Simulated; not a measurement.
# Ga3Se4, PBE: a self-consistent calculation at fixed positions

Program: an electronic-structure code (development build), plane waves with its own PAW datasets. The cell is a crystal's, with a point defect. It was generated, and needn't be a real material.

## Input

Lengths are in Å, energies in eV and positions fractional. Keys for the starting density, mixing and convergence are left out.

```yaml
crystal:
  lattice:
    - [3.73468, 0.017995, -0.021194]
    - [-1.851756, 3.188376, 0.032877]
    - [-0.089974, 0.10922, 15.548991]
  atoms:
    - { symbol: Ga, position: [0.302817, 0.679061, 0.898235] }
    - { symbol: Ga, position: [0.660176, 0.294514, 0.401564] }
    - { symbol: Ga, position: [0.297188, 0.640832, 0.605382] }
    - { symbol: Se, position: [0.308178, 0.639275, 0.180379] }
    - { symbol: Se, position: [0.678469, 0.354046, 0.68575] }
    - { symbol: Se, position: [0.309493, 0.716269, 0.317273] }
    - { symbol: Se, position: [0.585117, 0.33249, 0.830863] }
kpoints:
  mp_grid: { grid: [6, 6, 2], shift: [0.0, 0.0, 0.5] }
magnetization:
  spin_polarized: false
scf:
  occupations: { method: fermi_dirac, width: 0.1339 }
  lower_state_search: "off"
hamiltonian:
  pseudopotentials: { kind: paw }
  xc: pbe
total_charge: 2
basis:
  ecutwfc: 420
```

## Result

- Free energy: -33236.2062 eV per cell, -4748.0295 eV per atom (its zero depends on the PAW datasets)
- Energy extrapolated to zero smearing: -33236.0891 eV per cell
- Valence electrons: 101
- k-points at the start of the run: 36
- Spin: not polarised

Electrons near each atom are the smooth valence density's integral over a sphere (radii in Å: Ga 1.40, Se 1.40). The spheres may overlap, only waves up to 11 Å⁻¹ are summed, and the values aren't ionic charges.

| Atom | Electrons |
|---|---|
| Ga 1 | 12.00 |
| Ga 2 | 11.83 |
| Ga 3 | 11.84 |
| Se 4 | 14.73 |
| Se 5 | 15.17 |
| Se 6 | 15.23 |
| Se 7 | 15.24 |

Long-wave Fourier components of the smooth valence density, as its integral over the cell times exp(-iG·r), in electrons:

| h k l | d, Å | Re | Im |
|---|---|---|---|
| 0 0 1 | 15.547 | -8.51 | 7.66 |
| 0 0 2 | 7.774 | -27.2 | 12.8 |
| 0 0 3 | 5.182 | 2.82 | 12.1 |
| 0 0 4 | 3.887 | -35.2 | 8.24 |
| 1 0 0 | 3.239 | -33.6 | -14.9 |
| 1 -1 0 | 3.211 | -38.1 | 1.90 |
| 0 1 0 | 3.197 | -34.4 | 7.47 |
| 1 0 -1 | 3.172 | 18.9 | -1.52 |
| 1 0 1 | 3.169 | -16.9 | -13.9 |
| 1 -1 -1 | 3.155 | -13.4 | -0.24 |
| 0 1 1 | 3.140 | 21.1 | -0.90 |
| 1 -1 1 | 3.134 | 27.8 | 9.76 |
| 0 1 -1 | 3.123 | -18.1 | 13.1 |
| 0 0 5 | 3.109 | 4.82 | -4.53 |

This state isn't known to be the ground state.
